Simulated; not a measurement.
# Fe2F6, r2SCAN: a self-consistent calculation at fixed positions

Program: an electronic-structure code (development build), plane waves with its own PAW datasets. The cell is a slab in vacuum. It was generated, and needn't be a real material.

## Input

Lengths are in Å, energies in eV and positions fractional. Keys for the starting density, mixing and convergence are left out.

```yaml
crystal:
  lattice:
    - [4.619617, 0.0, 0.0]
    - [-0.09206, -5.119498, 0.0]
    - [0.0, 0.0, 19.3537467]
  atoms:
    - { symbol: Fe, position: [0.151098, 0.874242, 0.45999604], spin: 4.0 }
    - { symbol: Fe, position: [0.675515, 0.373448, 0.46412279], spin: -4.0 }
    - { symbol: F, position: [0.990059, 0.179393, 0.43919145], spin: 0.0 }
    - { symbol: F, position: [0.446132, 0.085704, 0.50793687], spin: 0.0 }
    - { symbol: F, position: [0.014813, 0.915314, 0.56080855], spin: 0.0 }
    - { symbol: F, position: [0.304005, 0.564071, 0.50142248], spin: 0.0 }
    - { symbol: F, position: [0.85447, 0.687617, 0.4443671], spin: 0.0 }
    - { symbol: F, position: [0.831951, 0.377423, 0.55959391], spin: 0.0 }
kpoints:
  mp_grid: { grid: [4, 4, 1], shift: [0.0, 0.0, 0.0] }
magnetization:
  spin_polarized: true
scf:
  occupations: { method: fermi_dirac, width: 0.0423 }
hamiltonian:
  pseudopotentials: { kind: paw }
  xc: r2scan
efield:
  axis: 3
  dipole_correction: true
basis:
  ecutwfc: 500
```

## Result

- Free energy: -13826.7416 eV per cell, -1728.3427 eV per atom (its zero depends on the PAW datasets)
- Energy extrapolated to zero smearing: -13826.7416 eV per cell
- Valence electrons: 74
- k-points at the start of the run: 10
- Spin: collinear
- Total spin moment of the cell: about 0.0 μB

Electrons near each atom are the smooth valence density's integral over a sphere (radii in Å: Fe 1.40, F 0.96). The spheres may overlap, only waves up to 11 Å⁻¹ are summed, and the values aren't ionic charges. The spin moments are the program's own, from other spheres that don't overlap.

| Atom | Electrons | Spin moment, μB |
|---|---|---|
| Fe 1 | 16.64 | 3.41 |
| Fe 2 | 15.81 | -3.60 |
| F 3 | 6.84 | 0.00 |
| F 4 | 6.70 | -0.01 |
| F 5 | 6.54 | 0.44 |
| F 6 | 6.70 | 0.04 |
| F 7 | 6.90 | 0.03 |
| F 8 | 6.54 | -0.47 |

Long-wave Fourier components of the smooth valence density, as its integral over the cell times exp(-iG·r), in electrons:

| h k l | d, Å | Re | Im |
|---|---|---|---|
| 0 0 1 | 19.354 | -70.6 | -6.61 |
| 0 0 2 | 9.677 | 60.9 | 12.5 |
| 0 0 3 | 6.451 | -46.8 | -17.2 |
| 0 1 0 | 5.120 | 0.91 | -1.91 |
| 0 1 1 | 4.949 | -0.06 | 1.97 |
| 0 1 -1 | 4.949 | -1.36 | 1.65 |
| 0 0 4 | 4.838 | 30.4 | 20.3 |
| 1 0 0 | 4.619 | 13.4 | 3.29 |
| 0 1 2 | 4.525 | -1.11 | -1.91 |
| 0 1 -2 | 4.525 | 1.39 | -1.22 |
| 1 0 1 | 4.493 | -11.6 | -3.79 |
| 1 0 -1 | 4.493 | -12.0 | -1.48 |
| 1 0 2 | 4.168 | 7.07 | 2.98 |
| 1 0 -2 | 4.168 | 7.96 | -1.37 |

This state isn't known to be the ground state.
